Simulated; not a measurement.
# InCeAu2, PBE: a self-consistent calculation at fixed positions

Program: an electronic-structure code (development build), plane waves with its own PAW datasets. The cell is a known structure type with other elements put in, at an estimated volume. It was generated, and needn't be a real material.

## Input

Lengths are in Å, energies in eV and positions fractional. Keys for the starting density, mixing and convergence are left out.

```yaml
crystal:
  lattice:
    - [0.0, 3.57401894, 3.57401894]
    - [3.57401894, 0.0, 3.57401894]
    - [3.57401894, 3.57401894, 0.0]
  atoms:
    - { symbol: In, position: [0.5, 0.5, 0.5] }
    - { symbol: Ce, position: [0.0, 0.0, 0.0], spin: 1, spin_axis: [1.0, 0.0, 0.0] }
    - { symbol: Au, position: [0.25, 0.25, 0.25] }
    - { symbol: Au, position: [0.75, 0.75, 0.75] }
kpoints:
  mp_grid: { grid: [4, 4, 4], shift: [0.0, 0.0, 0.0] }
magnetization:
  noncollinear: true
  spin_orbit: false
  spin_spiral: { q: [0.25, 0.0, 0.0] }
scf:
  occupations: { method: fermi_dirac }
hamiltonian:
  pseudopotentials: { kind: paw }
  xc: pbe
basis:
  ecutwfc: 420
```

## Result

- Free energy: -38474.7719 eV per cell, -9618.6930 eV per atom (its zero depends on the PAW datasets)
- Energy extrapolated to zero smearing: -38474.6658 eV per cell
- Valence electrons: 63
- k-points at the start of the run: 13
- Spin: spinor wavefunctions

Electrons near each atom are the smooth valence density's integral over a sphere (radii in Å: In 1.40, Ce 1.40, Au 1.40). The spheres may overlap, only waves up to 11 Å⁻¹ are summed, and the values aren't ionic charges. The spin moments are the program's own, under a smooth weight round each atom that overlaps its neighbours', so an atom can show some of a neighbour's spin and they needn't add up to the total. Each is in the spiral's frame at its atom.

| Atom | Electrons | Spin moment (x, y, z), μB |
|---|---|---|
| In 1 | 11.41 | 0.00, 0.00, 0.00 |
| Ce 2 | 9.33 | 0.59, 0.03, 0.00 |
| Au 3 | 17.85 | 0.00, 0.00, 0.00 |
| Au 4 | 17.85 | 0.00, 0.00, 0.00 |

Long-wave Fourier components of the smooth valence density, as its integral over the cell times exp(-iG·r), in electrons:

| h k l | d, Å | Re | Im |
|---|---|---|---|
| 0 0 1 | 4.127 | -2.54 | 0.00 |
| 0 1 0 | 4.127 | -2.54 | 0.00 |
| 1 0 0 | 4.127 | -2.54 | 0.00 |
| 1 1 1 | 4.127 | -2.54 | 0.00 |
| 0 1 1 | 3.574 | -12.3 | 0.00 |
| 1 0 1 | 3.574 | -12.3 | 0.00 |
| 1 1 0 | 3.574 | -12.3 | 0.00 |
| 0 1 -1 | 2.527 | 29.2 | 0.00 |
| 1 0 -1 | 2.527 | 29.2 | 0.00 |
| 1 1 2 | 2.527 | 29.2 | 0.00 |
| 1 2 1 | 2.527 | 29.2 | 0.00 |
| 1 -1 0 | 2.527 | 29.2 | 0.00 |
| 2 1 1 | 2.527 | 29.2 | 0.00 |
| 0 1 2 | 2.155 | -3.20 | 0.00 |

This state isn't known to be the ground state. An open f shell has many self-consistent states, and a run often ends in a higher one.
